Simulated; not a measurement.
# CuS, r2SCAN: a self-consistent calculation at fixed positions

Program: an electronic-structure code (development build), plane waves with its own PAW datasets. The cell is a known structure type with other elements put in, then strained and with its atoms displaced. It was generated, and needn't be a real material.

## Input

Lengths are in Å, energies in eV and positions fractional. Keys for the starting density, mixing and convergence are left out.

```yaml
crystal:
  lattice:
    - [-0.01233, 2.713969, 2.691881]
    - [2.660295, -0.000939, 2.68049]
    - [2.634697, 2.676979, 0.024659]
  atoms:
    - { symbol: Cu, position: [0.988135, 0.985514, 0.023756] }
    - { symbol: S, position: [0.2615, 0.234133, 0.25826] }
kpoints:
  mp_grid: { grid: [6, 6, 6], shift: [0.5, 0.5, 0.0] }
magnetization:
  spin_polarized: true
  magnetic_field: -345.81
scf:
  occupations: { method: fermi_dirac }
hamiltonian:
  pseudopotentials: { kind: paw }
  xc: r2scan
basis:
  ecutwfc: 500
```

## Result

- Free energy: -7537.5340 eV per cell, -3768.7670 eV per atom (its zero depends on the PAW datasets)
- Energy extrapolated to zero smearing: -7537.5067 eV per cell
- Valence electrons: 25
- k-points at the start of the run: 108
- Spin: collinear
- Total spin moment of the cell: about -0.1 μB

Electrons near each atom are the smooth valence density's integral over a sphere (radii in Å: Cu 1.40, S 1.32). The spheres may overlap, only waves up to 11 Å⁻¹ are summed, and the values aren't ionic charges. The spin moments are the program's own, from other spheres that don't overlap.

| Atom | Electrons | Spin moment, μB |
|---|---|---|
| Cu 1 | 18.66 | -0.04 |
| S 2 | 5.34 | -0.03 |

Long-wave Fourier components of the smooth valence density, as the integral over the cell of the density times exp(-iG·r), in electrons:

| h k l | d, Å | Re | Im |
|---|---|---|---|
| 1 0 0 | 3.111 | 14.5 | -1.64 |
| 0 1 0 | 3.094 | 14.9 | -1.37 |
| 1 1 1 | 3.092 | 14.8 | 2.96 |
| 0 0 1 | 3.054 | 14.3 | -4.84 |
| 1 0 1 | 2.696 | 11.7 | -0.76 |
| 1 1 0 | 2.674 | 11.5 | 2.21 |
| 0 1 1 | 2.653 | 11.6 | -0.89 |
| 2 1 1 | 1.911 | 11.5 | 0.94 |
| 1 -1 0 | 1.905 | 11.5 | -0.28 |
| 1 2 1 | 1.888 | 11.4 | 1.21 |
| 0 1 -1 | 1.886 | 11.1 | 2.67 |
| 1 0 -1 | 1.879 | 11.1 | 2.39 |
| 1 1 2 | 1.878 | 11.3 | -1.48 |
| 2 0 1 | 1.634 | 9.49 | 0.11 |

This state isn't known to be the ground state.
